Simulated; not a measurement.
# Pt2F8, a composed functional: a self-consistent calculation at fixed positions

Program: an electronic-structure code (development build), plane waves with its own PAW datasets. The cell is strained, with displaced atoms. It was generated, and needn't be a real material.

## Input

Lengths are in Å, energies in eV and positions fractional. Keys for the starting density, mixing and convergence are left out.

```yaml
crystal:
  lattice:
    - [0.272839, 4.733965, 2.749138]
    - [-0.208899, -4.794862, 2.848118]
    - [5.046037, 0.279257, -2.744953]
  atoms:
    - { symbol: Pt, position: [0.026092, 0.045043, 0.016557] }
    - { symbol: Pt, position: [0.737635, 0.242882, 0.515593] }
    - { symbol: F, position: [0.298082, 0.028852, 0.337231] }
    - { symbol: F, position: [0.702161, 0.959613, 0.652637] }
    - { symbol: F, position: [0.693873, 0.951629, 0.160238] }
    - { symbol: F, position: [0.706159, 0.530523, 0.812741] }
    - { symbol: F, position: [0.748509, 0.501876, 0.326] }
    - { symbol: F, position: [0.190634, 0.432633, 0.685202] }
    - { symbol: F, position: [0.160744, 0.378051, 0.161612] }
    - { symbol: F, position: [0.215829, 0.998294, 0.82036] }
kpoints:
  mp_grid: { grid: [2, 3, 2], shift: [0, 0, 0] }
magnetization:
  spin_polarized: false
scf:
  occupations: { method: fermi_dirac }
hamiltonian:
  pseudopotentials: { kind: paw }
  xc:
    exchange: pbe
    correlation: pbe
    exx: { coeff: 0.128, omega: 0.201 }
basis:
  ecutwfc: 420
```

## Result

The hybrid ran on the mesh above. Its free energy and density were then corrected to a 4×4×4 mesh, by adding the change that a PBE run showed between the two meshes.

- Free energy: -31497.0935 eV per cell, -3149.7093 eV per atom (its zero depends on the PAW datasets)
- Valence electrons: 92
- k-points at the start of the run: 8
- Spin: not polarised

Electrons near each atom are the smooth valence density's integral over a sphere (radii in Å: Pt 1.40, F 0.96). The spheres may overlap, only waves up to 11 Å⁻¹ are summed, and the values aren't ionic charges.

| Atom | Electrons |
|---|---|
| Pt 1 | 19.24 |
| Pt 2 | 17.04 |
| F 3 | 6.67 |
| F 4 | 6.70 |
| F 5 | 6.71 |
| F 6 | 6.67 |
| F 7 | 6.63 |
| F 8 | 6.62 |
| F 9 | 7.38 |
| F 10 | 6.87 |

Long-wave Fourier components of the smooth valence density, as the integral over the cell of the density times exp(-iG·r), in electrons:

| h k l | d, Å | Re | Im |
|---|---|---|---|
| 0 0 1 | 5.058 | -0.69 | 0.81 |
| 1 -1 0 | 4.746 | 4.39 | 1.79 |
| 0 1 -1 | 4.441 | 14.1 | 12.2 |
| 1 0 0 | 4.438 | 11.6 | 12.3 |
| 0 1 0 | 4.336 | 15.2 | -20.4 |
| 1 0 -1 | 4.204 | 15.6 | -15.5 |
| 1 -1 1 | 3.647 | 25.9 | 4.40 |
| 1 -1 -1 | 3.301 | 25.3 | 2.48 |
| 1 0 1 | 2.850 | 12.1 | -12.7 |
| 0 1 -2 | 2.813 | 16.5 | -7.02 |
| 1 1 -1 | 2.798 | 1.97 | -10.8 |
| 1 -2 1 | 2.736 | 11.1 | 11.4 |
| 0 1 1 | 2.733 | 6.76 | 4.86 |
| 2 -1 0 | 2.700 | 10.4 | -6.65 |

This state isn't known to be the ground state.
